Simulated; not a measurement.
# Se2, r2SCAN: a self-consistent calculation at fixed positions

Program: an electronic-structure code (development build), plane waves with its own PAW datasets. The cell is a crystal's, with a point defect. It was generated, and needn't be a real material.

## Input

Lengths are in Å, energies in eV and positions fractional. Keys for the starting density, mixing and convergence are left out.

```yaml
crystal:
  lattice:
    - [1.929616, 3.348308, 0.019179]
    - [-1.907828, 3.335729, 0.001096]
    - [0.029481, 0.019085, 6.181593]
  atoms:
    - { symbol: Se, position: [0.351946, 0.325527, 0.243808] }
    - { symbol: Se, position: [0.659383, 0.646391, 0.743088] }
kpoints:
  mp_grid: { grid: [5, 5, 3], shift: [0.0, 0.0, 0.5] }
magnetization:
  spin_polarized: false
scf:
  occupations: { method: fermi_dirac }
  lower_state_search: "off"
hamiltonian:
  pseudopotentials: { kind: paw }
  xc: r2scan
basis:
  ecutwfc: 500
```

## Result

- Free energy: -10952.3387 eV per cell, -5476.1693 eV per atom (its zero depends on the PAW datasets)
- Energy extrapolated to zero smearing: -10952.2533 eV per cell
- Valence electrons: 32
- k-points at the start of the run: 38
- Spin: not polarised

Electrons near each atom are the smooth valence density's integral over a sphere (radii in Å: Se 1.40). The spheres may overlap, only waves up to 11 Å⁻¹ are summed, and the values aren't ionic charges.

| Atom | Electrons |
|---|---|
| Se 1 | 14.41 |
| Se 2 | 14.41 |

Long-wave Fourier components of the smooth valence density, as its integral over the cell times exp(-iG·r), in electrons:

| h k l | d, Å | Re | Im |
|---|---|---|---|
| 0 0 1 | 6.181 | -0.06 | 0.00 |
| 1 1 0 | 3.342 | -8.94 | -0.47 |
| 1 0 0 | 3.337 | -13.0 | 0.46 |
| 0 1 0 | 3.318 | -12.1 | -1.07 |
| 0 0 2 | 3.091 | -21.8 | -1.80 |
| 1 0 1 | 2.950 | -17.4 | -0.10 |
| 1 1 1 | 2.947 | 19.4 | 1.83 |
| 1 1 -1 | 2.932 | -19.4 | -0.22 |
| 0 1 -1 | 2.930 | 17.9 | 0.84 |
| 1 0 -1 | 2.923 | 17.3 | -1.33 |
| 0 1 1 | 2.917 | -17.6 | -2.29 |
| 1 0 2 | 2.280 | 10.0 | 0.47 |
| 1 1 2 | 2.276 | 6.75 | 0.92 |
| 0 1 -2 | 2.268 | 9.23 | 0.05 |

This state isn't known to be the ground state.
